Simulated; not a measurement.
# VSe2Na, r2SCAN0: a self-consistent calculation at fixed positions

Program: an electronic-structure code (development build), plane waves with its own PAW datasets. The cell is a known structure type with other elements put in, at an estimated volume. It was generated, and needn't be a real material.

## Input

Lengths are in Å, energies in eV and positions fractional. Keys for the starting density, mixing and convergence are left out.

```yaml
crystal:
  lattice:
    - [1.720224, 2.979514, 0.0]
    - [-1.720224, 2.979514, 0.0]
    - [0.0, -1.986339, 7.204448]
  atoms:
    - { symbol: V, position: [0.0, 0.0, 0.0], spin: 2.0 }
    - { symbol: Se, position: [0.61, 0.61, 0.83] }
    - { symbol: Na, position: [0.83, 0.83, 0.49] }
    - { symbol: Se, position: [0.4, 0.4, 0.2] }
kpoints:
  mp_grid: { grid: [6, 6, 3], shift: [0, 0, 0] }
magnetization:
  spin_polarized: true
scf:
  occupations: { method: fermi_dirac, width: 0.1172 }
hamiltonian:
  pseudopotentials: { kind: paw }
  xc: r2scan0
basis:
  ecutwfc: 500
```

## Result

- Free energy: -15362.3986 eV per cell, -3840.5996 eV per atom (its zero depends on the PAW datasets)
- Energy extrapolated to zero smearing: -15362.3983 eV per cell
- Valence electrons: 54
- k-points at the start of the run: 34
- Spin: collinear
- Total spin moment of the cell: about 2.0 μB

Electrons near each atom are the smooth valence density's integral over a sphere (radii in Å: V 1.40, Se 1.40, Na 1.40). The spheres may overlap, only waves up to 11 Å⁻¹ are summed, and the values aren't ionic charges. The spin moments are the program's own, from other spheres that don't overlap.

| Atom | Electrons | Spin moment, μB |
|---|---|---|
| V 1 | 12.67 | 1.70 |
| Se 2 | 15.51 | -0.03 |
| Na 3 | 8.28 | 0.01 |
| Se 4 | 15.39 | -0.03 |

Long-wave Fourier components of the smooth valence density, as the integral over the cell of the density times exp(-iG·r), in electrons:

| h k l | d, Å | Re | Im |
|---|---|---|---|
| 0 0 1 | 7.204 | 15.3 | -1.66 |
| 0 0 2 | 3.602 | -0.15 | 4.04 |
| 0 1 0 | 2.952 | -5.74 | 6.37 |
| 1 0 0 | 2.952 | -5.74 | 6.37 |
| 1 1 -1 | 2.952 | -5.76 | -6.37 |
| 0 1 -1 | 2.872 | 9.92 | -5.21 |
| 1 1 0 | 2.872 | 9.93 | 5.20 |
| 1 0 -1 | 2.872 | 9.92 | -5.21 |
| 0 1 1 | 2.609 | -12.4 | -3.51 |
| 1 0 1 | 2.609 | -12.4 | -3.51 |
| 1 1 -2 | 2.609 | -12.4 | 3.50 |
| 0 1 -2 | 2.453 | 28.9 | 7.84 |
| 1 0 -2 | 2.453 | 28.9 | 7.84 |
| 1 1 1 | 2.453 | 29.0 | -7.86 |

This state isn't known to be the ground state.
